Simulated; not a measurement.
# Sn2Lu2Ag2, PBE with spin-orbit coupling: a self-consistent calculation at fixed positions

Program: an electronic-structure code (development build), plane waves with its own PAW datasets. The cell matches entry 7209347 of the Crystallography Open Database, at 0.975 times its volume per atom.

## Input

Lengths are in Å, energies in eV and positions fractional. Keys for the starting density, mixing and convergence are left out.

```yaml
crystal:
  lattice:
    - [4.596466, 0.0, 0.0]
    - [-2.298233, 3.980658, 0.0]
    - [0.0, 0.0, 7.171875]
  atoms:
    - { symbol: Sn, position: [0.3333, 0.6667, 0.279] }
    - { symbol: Sn, position: [0.6666, 0.3333, 0.779] }
    - { symbol: Lu, position: [0.0, 0.0, 0.0] }
    - { symbol: Lu, position: [0.0, 0.0, 0.5] }
    - { symbol: Ag, position: [0.3333, 0.6667, 0.685] }
    - { symbol: Ag, position: [0.6666, 0.3333, 0.185] }
kpoints:
  mp_grid: { grid: [5, 5, 3], shift: [0.0, 0.0, 0.5] }
magnetization:
  noncollinear: true
  spin_orbit: true
scf:
  occupations: { method: gaussian, width: 0.1959 }
hamiltonian:
  pseudopotentials: { kind: paw_fr }
  xc: pbe
basis:
  ecutwfc: 420
```

## Result

- Free energy: -56740.5789 eV per cell, -9456.7632 eV per atom (its zero depends on the PAW datasets)
- Energy extrapolated to zero smearing: -56740.5676 eV per cell
- Valence electrons: 116
- k-points at the start of the run: 24
- Spin: spinor wavefunctions, with every site's spin moment under 0.01 μB

Electrons near each atom are the smooth valence density's integral over a sphere (radii in Å: Sn 1.40, Lu 1.40, Ag 1.40). The spheres may overlap, only waves up to 11 Å⁻¹ are summed, and the values aren't ionic charges.

| Atom | Electrons |
|---|---|
| Sn 1 | 12.47 |
| Sn 2 | 12.47 |
| Lu 3 | 22.86 |
| Lu 4 | 22.86 |
| Ag 5 | 18.27 |
| Ag 6 | 18.27 |

Long-wave Fourier components of the smooth valence density, as its integral over the cell times exp(-iG·r), in electrons:

| h k l | d, Å | Re | Im |
|---|---|---|---|
| 0 1 0 | 3.981 | 14.4 | 0.00 |
| 1 0 0 | 3.981 | 14.4 | -0.01 |
| 1 -1 0 | 3.981 | 14.4 | -0.01 |
| 0 0 2 | 3.586 | 0.69 | -13.9 |
| 0 1 1 | 3.481 | -6.41 | -12.5 |
| 0 1 -1 | 3.481 | 6.41 | -12.5 |
| 1 0 1 | 3.481 | 6.40 | 12.5 |
| 1 0 -1 | 3.481 | -6.41 | 12.5 |
| 1 -1 1 | 3.481 | -6.40 | -12.5 |
| 1 -1 -1 | 3.481 | 6.41 | -12.5 |
| 0 1 2 | 2.664 | 46.4 | 5.71 |
| 0 1 -2 | 2.664 | 46.4 | -5.71 |
| 1 0 2 | 2.664 | 46.4 | 5.72 |
| 1 0 -2 | 2.664 | 46.4 | -5.71 |

This state isn't known to be the ground state.
